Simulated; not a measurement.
# Lu2Si2O7, PBE: a self-consistent calculation at fixed positions

Program: an electronic-structure code (development build), plane waves with its own PAW datasets. The cell matches entry 8100597 of the Crystallography Open Database, at 0.996 times its volume per atom.

## Input

Lengths are in Å, energies in eV and positions fractional. Keys for the starting density, mixing and convergence are left out.

```yaml
crystal:
  lattice:
    - [3.376737, 4.41193, 0.0]
    - [3.376737, -4.41193, 0.0]
    - [0.977496, 0.0, -4.602709]
  atoms:
    - { symbol: Lu, position: [0.30718, 0.69282, 0.0] }
    - { symbol: Lu, position: [0.69282, 0.30718, 0.0] }
    - { symbol: Si, position: [0.2196, 0.2196, 0.5879] }
    - { symbol: Si, position: [0.7804, 0.7804, 0.4121] }
    - { symbol: O, position: [0.0, 0.0, 0.5] }
    - { symbol: O, position: [0.3832, 0.3832, 0.2844] }
    - { symbol: O, position: [0.6168, 0.6168, 0.7156] }
    - { symbol: O, position: [0.3877, 0.0857, 0.78] }
    - { symbol: O, position: [0.9143, 0.6123, 0.22] }
    - { symbol: O, position: [0.6123, 0.9143, 0.22] }
    - { symbol: O, position: [0.0857, 0.3877, 0.78] }
kpoints:
  mp_grid: { grid: [4, 4, 4], shift: [0.5, 0.5, 0.0] }
magnetization:
  spin_polarized: false
scf:
  occupations: { method: fermi_dirac }
  lower_state_search: "off"
hamiltonian:
  pseudopotentials: { kind: paw }
  xc: pbe
basis:
  ecutwfc: 420
```

## Result

- Free energy: -34726.1920 eV per cell, -3156.9265 eV per atom (its zero depends on the PAW datasets)
- Energy extrapolated to zero smearing: -34726.1920 eV per cell
- Valence electrons: 100
- k-points at the start of the run: 22
- Spin: not polarised

Electrons near each atom are the smooth valence density's integral over a sphere (radii in Å: Lu 1.40, Si 1.40, O 0.95). The spheres may overlap, only waves up to 11 Å⁻¹ are summed, and the values aren't ionic charges.

| Atom | Electrons |
|---|---|
| Lu 1 | 23.08 |
| Lu 2 | 23.08 |
| Si 3 | 7.34 |
| Si 4 | 7.34 |
| O 5 | 5.99 |
| O 6 | 5.91 |
| O 7 | 5.91 |
| O 8 | 5.88 |
| O 9 | 5.88 |
| O 10 | 5.88 |
| O 11 | 5.88 |

Long-wave Fourier components of the smooth valence density, as its integral over the cell times exp(-iG·r), in electrons:

| h k l | d, Å | Re | Im |
|---|---|---|---|
| 0 1 0 | 5.288 | -15.9 | 0.00 |
| 1 0 0 | 5.288 | -15.9 | 0.00 |
| 0 0 1 | 4.603 | 34.2 | 0.00 |
| 1 -1 0 | 4.412 | -17.5 | 0.00 |
| 0 1 1 | 3.799 | -10.8 | 0.00 |
| 1 0 1 | 3.799 | -10.8 | 0.00 |
| 1 1 0 | 3.303 | 20.6 | 0.00 |
| 0 1 -1 | 3.217 | -21.7 | 0.00 |
| 1 0 -1 | 3.217 | -21.7 | 0.00 |
| 1 -1 1 | 3.185 | -36.4 | 0.00 |
| 1 -1 -1 | 3.185 | -36.4 | 0.00 |
| 1 1 1 | 2.994 | 39.9 | 0.00 |
| 1 -2 0 | 2.687 | 25.2 | 0.00 |
| 2 -1 0 | 2.687 | 25.2 | 0.00 |

This state isn't known to be the ground state.
